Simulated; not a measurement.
# Ge4Se4, a composed functional: a self-consistent calculation at fixed positions

Program: an electronic-structure code (development build), plane waves with its own PAW datasets. The cell is a known structure type with other elements put in, at an estimated volume, with no exact symmetry. It was generated, and needn't be a real material.

## Input

Lengths are in Å, energies in eV and positions fractional. Keys for the starting density, mixing and convergence are left out.

```yaml
crystal:
  lattice:
    - [10.84237385, -0.17859391, 0.15395739]
    - [-0.0623883, 3.76009236, -0.11318785]
    - [0.06338516, -0.13339993, 4.59621879]
  atoms:
    - { symbol: Ge, position: [0.376989, 0.248025, 0.176738] }
    - { symbol: Ge, position: [0.123193, 0.768194, 0.677865] }
    - { symbol: Ge, position: [0.867839, 0.263176, 0.318371] }
    - { symbol: Ge, position: [0.623514, 0.727936, 0.85121] }
    - { symbol: Se, position: [0.145205, 0.261805, 0.122557] }
    - { symbol: Se, position: [0.366034, 0.741677, 0.599329] }
    - { symbol: Se, position: [0.642828, 0.257208, 0.401412] }
    - { symbol: Se, position: [0.862368, 0.741533, 0.891666] }
kpoints:
  mp_grid: { grid: [2, 5, 4], shift: [0.5, 0.0, 0.5] }
magnetization:
  spin_polarized: false
scf:
  occupations: { method: fermi_dirac, width: 0.0652 }
  lower_state_search: "off"
hamiltonian:
  pseudopotentials: { kind: paw }
  xc: { exchange: { slater: 0.25, rpbe: 0.75 }, correlation: lyp }
basis:
  ecutwfc: 420
```

## Result

- Free energy: -38852.8491 eV per cell, -4856.6061 eV per atom (its zero depends on the PAW datasets)
- Energy extrapolated to zero smearing: -38852.8398 eV per cell
- Valence electrons: 120
- k-points at the start of the run: 20
- Spin: not polarised

Electrons near each atom are the smooth valence density's integral over a sphere (radii in Å: Ge 1.40, Se 1.40). The spheres may overlap, only waves up to 11 Å⁻¹ are summed, and the values aren't ionic charges.

| Atom | Electrons |
|---|---|
| Ge 1 | 12.62 |
| Ge 2 | 12.52 |
| Ge 3 | 12.65 |
| Ge 4 | 12.55 |
| Se 5 | 15.00 |
| Se 6 | 15.00 |
| Se 7 | 15.04 |
| Se 8 | 14.99 |

Long-wave Fourier components of the smooth valence density, as its integral over the cell times exp(-iG·r), in electrons:

| h k l | d, Å | Re | Im |
|---|---|---|---|
| 1 0 0 | 10.835 | -0.99 | 0.64 |
| 2 0 0 | 5.418 | -10.7 | 0.52 |
| 0 0 1 | 4.589 | 0.37 | -2.06 |
| 1 0 1 | 4.266 | 10.3 | 1.54 |
| 1 0 -1 | 4.186 | 11.4 | 0.55 |
| 0 1 0 | 3.754 | -3.78 | -0.16 |
| 3 0 0 | 3.612 | -1.87 | -1.59 |
| 1 -1 0 | 3.582 | 0.85 | -2.75 |
| 2 0 1 | 3.548 | 7.38 | 2.02 |
| 1 1 0 | 3.513 | 1.10 | -1.87 |
| 2 0 -1 | 3.457 | -7.03 | -3.18 |
| 2 -1 0 | 3.132 | 5.31 | -3.61 |
| 2 1 0 | 3.041 | -3.96 | 2.91 |
| 0 1 -1 | 2.992 | 59.5 | 1.19 |

This state isn't known to be the ground state.
